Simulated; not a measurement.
# CaF2, r2SCAN: a self-consistent calculation at fixed positions

Program: an electronic-structure code (development build), plane waves with its own PAW datasets. The cell matches entry 1559793 of the Crystallography Open Database, at 1.016 times its volume per atom.

## Input

Lengths are in Å, energies in eV and positions fractional. Keys for the starting density, mixing and convergence are left out.

```yaml
crystal:
  lattice:
    - [0.0, 2.739763, 2.739763]
    - [2.739763, 0.0, 2.739763]
    - [2.739763, 2.739763, 0.0]
  atoms:
    - { symbol: Ca, position: [0.0, 0.0, 0.0] }
    - { symbol: F, position: [0.25, 0.25, 0.25] }
    - { symbol: F, position: [0.75, 0.75, 0.75] }
kpoints:
  mp_grid: { grid: [6, 6, 6], shift: [0.0, 0.0, 0.0] }
magnetization:
  spin_polarized: false
scf:
  occupations: { method: gaussian, width: 0.0404 }
  lower_state_search: "off"
hamiltonian:
  pseudopotentials: { kind: paw }
  xc: r2scan
basis:
  ecutwfc: 500
```

## Result

- Free energy: -3448.1144 eV per cell, -1149.3715 eV per atom (its zero depends on the PAW datasets)
- Energy extrapolated to zero smearing: -3448.1144 eV per cell
- Valence electrons: 24
- k-points at the start of the run: 16
- Spin: not polarised

Electrons near each atom are the smooth valence density's integral over a sphere (radii in Å: Ca 1.40, F 0.96). The spheres may overlap, only waves up to 11 Å⁻¹ are summed, and the values aren't ionic charges.

| Atom | Electrons |
|---|---|
| Ca 1 | 8.47 |
| F 2 | 6.77 |
| F 3 | 6.77 |

Long-wave Fourier components of the smooth valence density, as its integral over the cell times exp(-iG·r), in electrons:

| h k l | d, Å | Re | Im |
|---|---|---|---|
| 0 0 1 | 3.164 | 5.89 | 0.00 |
| 0 1 0 | 3.164 | 5.89 | 0.00 |
| 1 0 0 | 3.164 | 5.89 | 0.00 |
| 1 1 1 | 3.164 | 5.89 | 0.00 |
| 0 1 1 | 2.740 | -5.38 | 0.00 |
| 1 0 1 | 2.740 | -5.38 | 0.00 |
| 1 1 0 | 2.740 | -5.38 | 0.00 |
| 0 1 -1 | 1.937 | 11.2 | 0.00 |
| 1 0 -1 | 1.937 | 11.2 | 0.00 |
| 1 1 2 | 1.937 | 11.2 | 0.00 |
| 1 2 1 | 1.937 | 11.2 | 0.00 |
| 1 -1 0 | 1.937 | 11.2 | 0.00 |
| 2 1 1 | 1.937 | 11.2 | 0.00 |
| 0 1 2 | 1.652 | 2.52 | 0.00 |

This state isn't known to be the ground state.
